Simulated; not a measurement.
# Bi2Cl4Ag2S2, r2SCAN: a self-consistent calculation at fixed positions

Program: an electronic-structure code (development build), plane waves with its own PAW datasets. The cell is a known structure type with other elements put in, at an estimated volume. It was generated, and needn't be a real material.

## Input

Lengths are in Å, energies in eV and positions fractional. Keys for the starting density, mixing and convergence are left out.

```yaml
crystal:
  lattice:
    - [4.029718, 0.0, 0.0]
    - [2.014859, -6.490801, 0.0]
    - [0.0, 0.0, -8.728518]
  atoms:
    - { symbol: Bi, position: [0.2997, 0.4006, 0.75] }
    - { symbol: Bi, position: [0.7003, 0.5994, 0.25] }
    - { symbol: Cl, position: [0.35239, 0.29522, 0.43825] }
    - { symbol: Cl, position: [0.64761, 0.70478, 0.93825] }
    - { symbol: Cl, position: [0.64761, 0.70478, 0.56175] }
    - { symbol: Cl, position: [0.35239, 0.29522, 0.06175] }
    - { symbol: Ag, position: [0.0, 0.0, 0.5] }
    - { symbol: Ag, position: [0.0, 0.0, 0.0] }
    - { symbol: S, position: [0.93727, 0.12546, 0.75] }
    - { symbol: S, position: [0.06273, 0.87454, 0.25] }
kpoints:
  mp_grid: { grid: [5, 3, 2], shift: [0.0, 0.5, 0.0] }
magnetization:
  spin_polarized: false
scf:
  occupations: { method: methfessel_paxton, width: 0.2672 }
  lower_state_search: "off"
hamiltonian:
  pseudopotentials: { kind: paw }
  xc: r2scan
basis:
  ecutwfc: 500
```

## Result

- Free energy: -46182.7306 eV per cell, -4618.2731 eV per atom (its zero depends on the PAW datasets)
- Energy extrapolated to zero smearing: -46182.7319 eV per cell
- Valence electrons: 108
- k-points at the start of the run: 16
- Spin: not polarised

Electrons near each atom are the smooth valence density's integral over a sphere (radii in Å: Bi 1.40, Cl 1.28, Ag 1.40, S 1.32). The spheres may overlap, only waves up to 11 Å⁻¹ are summed, and the values aren't ionic charges.

| Atom | Electrons |
|---|---|
| Bi 1 | 12.54 |
| Bi 2 | 12.54 |
| Cl 3 | 6.22 |
| Cl 4 | 6.22 |
| Cl 5 | 6.22 |
| Cl 6 | 6.22 |
| Ag 7 | 18.19 |
| Ag 8 | 18.19 |
| S 9 | 5.48 |
| S 10 | 5.48 |

Long-wave Fourier components of the smooth valence density, as its integral over the cell times exp(-iG·r), in electrons:

| h k l | d, Å | Re | Im |
|---|---|---|---|
| 0 1 0 | 6.491 | 14.3 | 0.00 |
| 0 1 1 | 5.208 | 11.8 | 0.00 |
| 0 1 -1 | 5.208 | -11.8 | 0.00 |
| 0 0 2 | 4.364 | 16.3 | 0.00 |
| 1 0 0 | 3.849 | 19.0 | 0.00 |
| 1 1 0 | 3.849 | 19.0 | 0.00 |
| 0 1 2 | 3.622 | 35.1 | 0.00 |
| 0 1 -2 | 3.622 | 35.1 | 0.00 |
| 1 0 1 | 3.522 | 9.46 | 0.00 |
| 1 0 -1 | 3.522 | -9.46 | 0.00 |
| 1 1 1 | 3.522 | -9.46 | 0.00 |
| 1 1 -1 | 3.522 | 9.46 | 0.00 |
| 0 2 0 | 3.245 | 18.8 | 0.00 |
| 0 2 1 | 3.042 | -6.75 | 0.00 |

This state isn't known to be the ground state.
